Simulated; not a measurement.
# BYbV3, a composed functional: a self-consistent calculation at fixed positions

Program: an electronic-structure code (development build), plane waves with its own PAW datasets. The cell is a known structure type with other elements put in, at an estimated volume. It was generated, and needn't be a real material.

## Input

Lengths are in Å, energies in eV and positions fractional. Keys for the starting density, mixing and convergence are left out.

```yaml
crystal:
  lattice:
    - [4.14590731, 0.0, 0.0]
    - [0.0, 4.14590731, 0.0]
    - [0.0, 0.0, 4.14590731]
  atoms:
    - { symbol: B, position: [0.5, 0.5, 0.5], spin: 0.0 }
    - { symbol: Yb, position: [0.0, 0.0, 0.0], spin: 1.0 }
    - { symbol: V, position: [0.0, 0.5, 0.5], spin: 2.0 }
    - { symbol: V, position: [0.5, 0.0, 0.5], spin: 2.0 }
    - { symbol: V, position: [0.5, 0.5, 0.0], spin: 2.0 }
kpoints:
  mp_grid: { grid: [4, 4, 4], shift: [0, 0, 0] }
magnetization:
  spin_polarized: true
scf:
  occupations: { method: fermi_dirac }
hamiltonian:
  pseudopotentials: { kind: paw }
  xc: { preset: r2scan0, exx: 0.108 }
basis:
  ecutwfc: 500
```

## Result

- Free energy: -22707.2388 eV per cell, -4541.4478 eV per atom (its zero depends on the PAW datasets)
- Energy extrapolated to zero smearing: -22707.2093 eV per cell
- Valence electrons: 66
- k-points at the start of the run: 10
- Spin: collinear
- Total spin moment of the cell: about 2.2 μB

Electrons near each atom are the smooth valence density's integral over a sphere (radii in Å: B 1.15, Yb 1.40, V 1.40). The spheres may overlap, only waves up to 11 Å⁻¹ are summed, and the values aren't ionic charges. The spin moments are the program's own, from other spheres that don't overlap.

| Atom | Electrons | Spin moment, μB |
|---|---|---|
| B 1 | 3.43 | -0.02 |
| Yb 2 | 22.17 | 0.91 |
| V 3 | 12.48 | 1.48 |
| V 4 | 12.46 | 1.20 |
| V 5 | 12.50 | -1.72 |

Long-wave Fourier components of the smooth valence density, as its integral over the cell times exp(-iG·r), in electrons:

| h k l | d, Å | Re | Im |
|---|---|---|---|
| 0 0 1 | 4.146 | 6.98 | 0.00 |
| 0 1 0 | 4.146 | 6.91 | 0.00 |
| 1 0 0 | 4.146 | 6.94 | 0.00 |
| 0 1 1 | 2.932 | 9.29 | 0.00 |
| 0 1 -1 | 2.932 | 9.29 | 0.00 |
| 1 0 1 | 2.932 | 9.25 | 0.00 |
| 1 0 -1 | 2.932 | 9.26 | 0.00 |
| 1 1 0 | 2.932 | 9.31 | 0.00 |
| 1 -1 0 | 2.932 | 9.32 | 0.00 |
| 1 1 1 | 2.394 | 33.5 | 0.00 |
| 1 1 -1 | 2.394 | 33.5 | 0.00 |
| 1 -1 1 | 2.394 | 33.5 | 0.00 |
| 1 -1 -1 | 2.394 | 33.5 | 0.00 |
| 0 0 2 | 2.073 | 30.5 | 0.00 |

This state isn't known to be the ground state.
